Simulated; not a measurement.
# C4O8, PBE: a self-consistent calculation at fixed positions

Program: an electronic-structure code (development build), plane waves with its own PAW datasets. The cell matches entry 1010492 of the Crystallography Open Database, at 1.000 times its volume per atom.

## Input

Lengths are in Å, energies in eV and positions fractional. Keys for the starting density, mixing and convergence are left out.

```yaml
crystal:
  lattice:
    - [5.62, 0.0, 0.0]
    - [0.0, 5.62, 0.0]
    - [0.0, 0.0, 5.62]
  atoms:
    - { symbol: C, position: [0.0, 0.0, 0.0] }
    - { symbol: C, position: [0.5, 0.0, 0.5] }
    - { symbol: C, position: [0.5, 0.5, 0.0] }
    - { symbol: C, position: [0.0, 0.5, 0.5] }
    - { symbol: O, position: [0.108, 0.108, 0.108] }
    - { symbol: O, position: [0.392, 0.892, 0.608] }
    - { symbol: O, position: [0.608, 0.392, 0.892] }
    - { symbol: O, position: [0.892, 0.608, 0.392] }
    - { symbol: O, position: [0.892, 0.892, 0.892] }
    - { symbol: O, position: [0.608, 0.108, 0.392] }
    - { symbol: O, position: [0.392, 0.608, 0.108] }
    - { symbol: O, position: [0.108, 0.392, 0.608] }
kpoints:
  mp_grid: { grid: [3, 3, 3], shift: [0.5, 0.5, 0.5] }
magnetization:
  spin_polarized: false
scf:
  occupations: { method: cold, width: 0.1784 }
  lower_state_search: "off"
hamiltonian:
  pseudopotentials: { kind: paw }
  xc: pbe
basis:
  ecutwfc: 420
```

## Result

- Free energy: -5532.1130 eV per cell, -461.0094 eV per atom (its zero depends on the PAW datasets)
- Energy extrapolated to zero smearing: -5532.1130 eV per cell
- Valence electrons: 64
- k-points at the start of the run: 4
- Spin: not polarised

Electrons near each atom are the smooth valence density's integral over a sphere (radii in Å: C 1.06, O 0.95). The spheres may overlap, only waves up to 11 Å⁻¹ are summed, and the values aren't ionic charges.

| Atom | Electrons |
|---|---|
| C 1 | 7.32 |
| C 2 | 7.32 |
| C 3 | 7.32 |
| C 4 | 7.32 |
| O 5 | 6.27 |
| O 6 | 6.27 |
| O 7 | 6.27 |
| O 8 | 6.27 |
| O 9 | 6.27 |
| O 10 | 6.27 |
| O 11 | 6.27 |
| O 12 | 6.27 |

Long-wave Fourier components of the smooth valence density, as its integral over the cell times exp(-iG·r), in electrons:

| h k l | d, Å | Re | Im |
|---|---|---|---|
| 1 1 1 | 3.245 | 26.4 | 0.00 |
| 1 1 -1 | 3.245 | 26.4 | 0.00 |
| 1 -1 1 | 3.245 | 26.4 | 0.00 |
| 1 -1 -1 | 3.245 | 26.4 | 0.00 |
| 0 0 2 | 2.810 | 15.0 | 0.00 |
| 0 2 0 | 2.810 | 15.0 | 0.00 |
| 2 0 0 | 2.810 | 15.0 | 0.00 |
| 0 2 1 | 2.513 | -19.3 | 0.00 |
| 0 2 -1 | 2.513 | 19.3 | 0.00 |
| 1 0 2 | 2.513 | -19.3 | 0.00 |
| 1 0 -2 | 2.513 | 19.3 | 0.00 |
| 2 1 0 | 2.513 | -19.3 | 0.00 |
| 2 -1 0 | 2.513 | 19.3 | 0.00 |
| 1 1 2 | 2.294 | -13.8 | 0.00 |

This state isn't known to be the ground state.
